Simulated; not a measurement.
# In2O2Cl, PBE: a self-consistent calculation at fixed positions

Program: an electronic-structure code (development build), plane waves with its own PAW datasets. The cell is a known structure type with other elements put in, then strained and with its atoms displaced. It was generated, and needn't be a real material.

## Input

Lengths are in Å, energies in eV and positions fractional. Keys for the starting density, mixing and convergence are left out.

```yaml
crystal:
  lattice:
    - [-0.004798, 3.882104, 0.008738]
    - [3.908981, -0.004798, -0.006776]
    - [1.963356, 1.924127, -6.435457]
  atoms:
    - { symbol: In, position: [0.119394, 0.233186, 0.705242] }
    - { symbol: In, position: [0.927682, 0.890808, 0.305679] }
    - { symbol: O, position: [0.744135, 0.255727, 0.539681] }
    - { symbol: O, position: [0.272556, 0.753078, 0.483947] }
    - { symbol: Cl, position: [0.509347, 0.509129, 0.01887] }
kpoints:
  mp_grid: { grid: [5, 5, 3], shift: [0.5, 0.0, 0.0] }
magnetization:
  spin_polarized: false
scf:
  occupations: { method: fermi_dirac }
  lower_state_search: "off"
hamiltonian:
  pseudopotentials: { kind: paw }
  xc: pbe
basis:
  ecutwfc: 420
```

## Result

- Free energy: -13409.2923 eV per cell, -2681.8585 eV per atom (its zero depends on the PAW datasets)
- Energy extrapolated to zero smearing: -13409.2632 eV per cell
- Valence electrons: 45
- k-points at the start of the run: 38
- Spin: not polarised

Electrons near each atom are the smooth valence density's integral over a sphere (radii in Å: In 1.40, O 0.95, Cl 1.28). The spheres may overlap, only waves up to 11 Å⁻¹ are summed, and the values aren't ionic charges.

| Atom | Electrons |
|---|---|
| In 1 | 11.32 |
| In 2 | 11.26 |
| O 3 | 5.55 |
| O 4 | 5.60 |
| Cl 5 | 6.11 |

Long-wave Fourier components of the smooth valence density, as its integral over the cell times exp(-iG·r), in electrons:

| h k l | d, Å | Re | Im |
|---|---|---|---|
| 0 0 1 | 6.436 | -12.1 | 0.35 |
| 0 1 1 | 3.744 | 8.43 | -4.38 |
| 0 1 0 | 3.737 | 3.16 | -2.89 |
| 1 0 0 | 3.721 | 8.83 | -1.80 |
| 1 0 1 | 3.712 | -0.42 | 0.00 |
| 0 0 2 | 3.218 | -0.23 | -1.36 |
| 0 1 2 | 2.895 | -18.0 | 7.29 |
| 1 0 -1 | 2.885 | -12.4 | 1.16 |
| 0 1 -1 | 2.885 | -18.1 | 4.63 |
| 1 0 2 | 2.872 | -15.0 | 3.57 |
| 1 -1 0 | 2.758 | 6.70 | 3.18 |
| 1 1 1 | 2.751 | 6.12 | -6.78 |
| 1 -1 -1 | 2.540 | 12.2 | 1.24 |
| 1 1 0 | 2.530 | 9.25 | -0.23 |

This state isn't known to be the ground state.
